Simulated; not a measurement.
# CoCl2Ag2, PBE0: a self-consistent calculation at fixed positions

Program: an electronic-structure code (development build), plane waves with its own PAW datasets. The cell is a known structure type with other elements put in, at an estimated volume. It was generated, and needn't be a real material.

## Input

Lengths are in Å, energies in eV and positions fractional. Keys for the starting density, mixing and convergence are left out.

```yaml
crystal:
  lattice:
    - [0.0, 3.47523933, 0.0]
    - [5.26274614, 0.0, 0.0]
    - [2.63137307, 1.73762017, -5.71749033]
  atoms:
    - { symbol: Co, position: [0.0, 0.0, 0.0], spin: 2.1 }
    - { symbol: Cl, position: [0.3627, 0.8627, 0.2746] }
    - { symbol: Cl, position: [0.6373, 0.1373, 0.7254] }
    - { symbol: Ag, position: [0.35758, 0.35758, 0.28484] }
    - { symbol: Ag, position: [0.64242, 0.64242, 0.71516] }
  symmetry: { detect: false, time_reversal: true }
kpoints:
  mp_grid: { grid: [2, 1, 1], shift: [0, 0, 0] }
magnetization:
  spin_polarized: true
scf:
  occupations: { method: fermi_dirac, width: 0.0138 }
hamiltonian:
  pseudopotentials: { kind: paw }
  xc: pbe0
basis:
  ecutwfc: 420
```

## Result

The hybrid ran on the mesh above. Its free energy and density were then corrected to a 5×4×3 mesh, by adding the change that a PBE run showed between the two meshes.

- Free energy: -22472.4496 eV per cell, -4494.4899 eV per atom (its zero depends on the PAW datasets)
- Valence electrons: 69
- k-points at the start of the run: 2
- Spin: collinear
- Total spin moment of the cell: about 1.8 μB

Electrons near each atom are the smooth valence density's integral over a sphere (radii in Å: Co 1.39, Cl 1.28, Ag 1.40). The spheres may overlap, only waves up to 11 Å⁻¹ are summed, and the values aren't ionic charges. The spin moments are the program's own, from other spheres that don't overlap.

| Atom | Electrons | Spin moment, μB |
|---|---|---|
| Co 1 | 16.43 | 1.89 |
| Cl 2 | 6.31 | 0.04 |
| Cl 3 | 6.31 | 0.04 |
| Ag 4 | 17.86 | 0.00 |
| Ag 5 | 17.86 | 0.00 |

Long-wave Fourier components of the smooth valence density, as its integral over the cell times exp(-iG·r), in electrons:

| h k l | d, Å | Re | Im |
|---|---|---|---|
| 0 0 1 | 5.718 | 6.46 | 0.00 |
| 0 1 0 | 4.781 | 1.81 | 0.00 |
| 0 1 1 | 4.781 | 1.81 | 0.00 |
| 1 0 1 | 3.325 | -8.90 | 0.00 |
| 1 0 0 | 3.325 | -8.90 | 0.00 |
| 0 1 2 | 3.087 | 29.8 | 0.00 |
| 0 1 -1 | 3.087 | 29.8 | 0.00 |
| 1 1 1 | 2.900 | 30.5 | 0.00 |
| 1 -1 0 | 2.900 | 30.5 | 0.00 |
| 0 0 2 | 2.859 | -16.0 | 0.00 |
| 0 2 1 | 2.631 | 40.4 | 0.00 |
| 1 1 2 | 2.586 | 7.62 | 0.00 |
| 1 -1 1 | 2.586 | 7.62 | 0.00 |
| 1 1 0 | 2.586 | 7.62 | 0.00 |

This state isn't known to be the ground state.
